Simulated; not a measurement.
# Rh6P4Mg, PBE: a self-consistent calculation at fixed positions

Program: an electronic-structure code (development build), plane waves with its own PAW datasets. The cell is disordered. It was generated, and needn't be a real material.

## Input

Lengths are in Å, energies in eV and positions fractional. Keys for the starting density, mixing and convergence are left out.

```yaml
crystal:
  lattice:
    - [5.633559, -0.201815, 0.982837]
    - [-0.813854, 4.499795, -0.58645]
    - [0.164464, -1.252162, 6.825954]
  atoms:
    - { symbol: Rh, position: [0.319449, 0.772453, 0.44028] }
    - { symbol: Rh, position: [0.758856, 0.675226, 0.445929] }
    - { symbol: Rh, position: [0.951218, 0.420705, 0.067839] }
    - { symbol: Rh, position: [0.513828, 0.166666, 0.218481] }
    - { symbol: Rh, position: [0.634644, 0.811518, 0.84726] }
    - { symbol: Rh, position: [0.114611, 0.919568, 0.827185] }
    - { symbol: P, position: [0.877413, 0.951004, 0.181581] }
    - { symbol: Mg, position: [0.631233, 0.218821, 0.649531] }
    - { symbol: P, position: [0.387031, 0.516008, 0.075115] }
    - { symbol: P, position: [0.027354, 0.299339, 0.448451] }
    - { symbol: P, position: [0.272528, 0.43876, 0.685481] }
kpoints:
  mp_grid: { grid: [3, 4, 3], shift: [0.5, 0.0, 0.5] }
magnetization:
  spin_polarized: false
scf:
  occupations: { method: fermi_dirac }
  lower_state_search: "off"
hamiltonian:
  pseudopotentials: { kind: paw }
  xc: pbe
basis:
  ecutwfc: 420
```

## Result

- Free energy: -43364.6369 eV per cell, -3942.2397 eV per atom (its zero depends on the PAW datasets)
- Energy extrapolated to zero smearing: -43364.4857 eV per cell
- Valence electrons: 132
- k-points at the start of the run: 19
- Spin: not polarised

Electrons near each atom are the smooth valence density's integral over a sphere (radii in Å: Rh 1.40, P 1.39, Mg 1.40). The spheres may overlap, only waves up to 11 Å⁻¹ are summed, and the values aren't ionic charges.

| Atom | Electrons |
|---|---|
| Rh 1 | 16.38 |
| Rh 2 | 16.35 |
| Rh 3 | 16.37 |
| Rh 4 | 16.33 |
| Rh 5 | 16.34 |
| Rh 6 | 16.23 |
| P 7 | 4.96 |
| Mg 8 | 9.40 |
| P 9 | 4.64 |
| P 10 | 4.89 |
| P 11 | 4.75 |

Long-wave Fourier components of the smooth valence density, as its integral over the cell times exp(-iG·r), in electrons:

| h k l | d, Å | Re | Im |
|---|---|---|---|
| 0 0 1 | 6.547 | -1.31 | -1.67 |
| 1 0 0 | 5.515 | -7.71 | 10.7 |
| 1 0 1 | 4.539 | 14.2 | 6.13 |
| 0 1 0 | 4.317 | 5.29 | 15.4 |
| 0 1 -1 | 4.162 | 15.8 | -24.8 |
| 1 0 -1 | 3.957 | 11.6 | -3.17 |
| 1 -1 1 | 3.844 | -4.91 | 19.3 |
| 1 -1 0 | 3.745 | -12.5 | -7.45 |
| 0 0 2 | 3.273 | 1.72 | 11.6 |
| 0 1 1 | 3.223 | -9.32 | -0.66 |
| 1 1 0 | 3.135 | -7.48 | -5.80 |
| 0 1 -2 | 3.037 | 17.8 | 0.78 |
| 1 -1 2 | 3.005 | -7.73 | 31.1 |
| 1 0 2 | 3.003 | 17.8 | 1.20 |

This state isn't known to be the ground state.
